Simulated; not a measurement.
# ZnPt3, a composed functional: a self-consistent calculation at fixed positions

Program: an electronic-structure code (development build), plane waves with its own PAW datasets. The cell is a known structure type with other elements put in, then strained and with its atoms displaced. It was generated, and needn't be a real material.

## Input

Lengths are in Å, energies in eV and positions fractional. Keys for the starting density, mixing and convergence are left out.

```yaml
crystal:
  lattice:
    - [3.933514, -0.056171, 0.060373]
    - [-0.056171, 3.951834, -0.003288]
    - [0.057884, -0.003152, 3.734571]
  atoms:
    - { symbol: Zn, position: [0.979654, 0.986433, 0.019691] }
    - { symbol: Pt, position: [0.515196, 0.516829, 0.971802] }
    - { symbol: Pt, position: [0.018259, 0.489799, 0.506862] }
    - { symbol: Pt, position: [0.478954, 0.992306, 0.497469] }
kpoints:
  mp_grid: { grid: [5, 5, 5], shift: [0.5, 0.5, 0.0] }
magnetization:
  spin_polarized: false
scf:
  occupations: { method: fermi_dirac }
  lower_state_search: "off"
hamiltonian:
  pseudopotentials: { kind: paw }
  xc:
    exchange: { pbe: { weight: 1.0, kappa: 0.891, mu: 0.1911 } }
    correlation: { pbe: { weight: 1.0, beta: 0.0851 } }
basis:
  ecutwfc: 420
```

## Result

- Free energy: -40713.1204 eV per cell, -10178.2801 eV per atom (its zero depends on the PAW datasets)
- Energy extrapolated to zero smearing: -40713.0640 eV per cell
- Valence electrons: 66
- k-points at the start of the run: 63
- Spin: not polarised

Electrons near each atom are the smooth valence density's integral over a sphere (radii in Å: Zn 1.40, Pt 1.40). The spheres may overlap, only waves up to 11 Å⁻¹ are summed, and the values aren't ionic charges.

| Atom | Electrons |
|---|---|
| Zn 1 | 11.57 |
| Pt 2 | 17.17 |
| Pt 3 | 17.15 |
| Pt 4 | 17.17 |

Long-wave Fourier components of the smooth valence density, as its integral over the cell times exp(-iG·r), in electrons:

| h k l | d, Å | Re | Im |
|---|---|---|---|
| 0 1 0 | 3.951 | -3.64 | 2.01 |
| 1 0 0 | 3.931 | -3.66 | -0.77 |
| 0 0 1 | 3.733 | -3.72 | 1.45 |
| 1 -1 0 | 2.827 | -1.90 | 1.42 |
| 1 0 1 | 2.750 | -1.88 | 2.25 |
| 1 1 0 | 2.748 | -2.13 | -1.57 |
| 0 1 -1 | 2.715 | -1.69 | 5.13 |
| 0 1 1 | 2.712 | -1.82 | -1.43 |
| 1 0 -1 | 2.666 | -1.68 | 6.36 |
| 1 -1 1 | 2.279 | 30.1 | -0.06 |
| 1 1 1 | 2.235 | 29.5 | 1.20 |
| 1 -1 -1 | 2.229 | 29.3 | -0.61 |
| 1 1 -1 | 2.191 | 27.9 | 0.69 |
| 0 2 0 | 1.975 | 24.7 | 1.17 |

This state isn't known to be the ground state.
